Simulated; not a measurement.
# Y4Pd4Ru2, r2SCAN: a self-consistent calculation at fixed positions

Program: an electronic-structure code (development build), plane waves with its own PAW datasets. The cell is a known structure type with other elements put in, at an estimated volume. It was generated, and needn't be a real material.

## Input

Lengths are in Å, energies in eV and positions fractional. Keys for the starting density, mixing and convergence are left out.

```yaml
crystal:
  lattice:
    - [7.276511, 0.0, 0.0]
    - [0.0, 7.276511, 0.0]
    - [0.0, 0.0, 3.463835]
  atoms:
    - { symbol: "Y", position: [0.1734, 0.6734, 0.5] }
    - { symbol: "Y", position: [0.3266, 0.1734, 0.5] }
    - { symbol: "Y", position: [0.8266, 0.3266, 0.5] }
    - { symbol: "Y", position: [0.6734, 0.8266, 0.5] }
    - { symbol: Pd, position: [0.3749, 0.8749, 0.0] }
    - { symbol: Pd, position: [0.1251, 0.3749, 0.0] }
    - { symbol: Pd, position: [0.6251, 0.1251, 0.0] }
    - { symbol: Pd, position: [0.8749, 0.6251, 0.0] }
    - { symbol: Ru, position: [0.0, 0.0, 0.0] }
    - { symbol: Ru, position: [0.5, 0.5, 0.0] }
kpoints:
  mp_grid: { grid: [3, 3, 5], shift: [0.5, 0.5, 0.5] }
magnetization:
  spin_polarized: false
scf:
  occupations: { method: fermi_dirac }
  lower_state_search: "off"
hamiltonian:
  pseudopotentials: { kind: paw }
  xc: r2scan
basis:
  ecutwfc: 500
```

## Result

- Free energy: -55167.3828 eV per cell, -5516.7383 eV per atom (its zero depends on the PAW datasets)
- Energy extrapolated to zero smearing: -55167.2883 eV per cell
- Valence electrons: 148
- k-points at the start of the run: 9
- Spin: not polarised

Electrons near each atom are the smooth valence density's integral over a sphere (radii in Å: Y 1.40, Pd 1.40, Ru 1.40). The spheres may overlap, only waves up to 11 Å⁻¹ are summed, and the values aren't ionic charges.

| Atom | Electrons |
|---|---|
| Y 1 | 9.08 |
| Y 2 | 9.08 |
| Y 3 | 9.08 |
| Y 4 | 9.08 |
| Pd 5 | 17.68 |
| Pd 6 | 17.68 |
| Pd 7 | 17.68 |
| Pd 8 | 17.68 |
| Ru 9 | 14.97 |
| Ru 10 | 14.97 |

Long-wave Fourier components of the smooth valence density, as its integral over the cell times exp(-iG·r), in electrons:

| h k l | d, Å | Re | Im |
|---|---|---|---|
| 1 1 0 | 5.145 | -10.9 | 0.00 |
| 1 -1 0 | 5.145 | -10.9 | 0.00 |
| 0 2 0 | 3.638 | 7.92 | 0.00 |
| 2 0 0 | 3.638 | 7.92 | 0.00 |
| 0 0 1 | 3.464 | 49.1 | 0.00 |
| 1 2 0 | 3.254 | 18.4 | 0.00 |
| 1 -2 0 | 3.254 | -18.4 | 0.00 |
| 2 1 0 | 3.254 | -18.4 | 0.00 |
| 2 -1 0 | 3.254 | 18.4 | 0.00 |
| 1 1 1 | 2.873 | 0.23 | 0.00 |
| 1 1 -1 | 2.873 | 0.23 | 0.00 |
| 1 -1 1 | 2.873 | 0.23 | 0.00 |
| 1 -1 -1 | 2.873 | 0.23 | 0.00 |
| 2 2 0 | 2.573 | 22.1 | 0.00 |

This state isn't known to be the ground state.
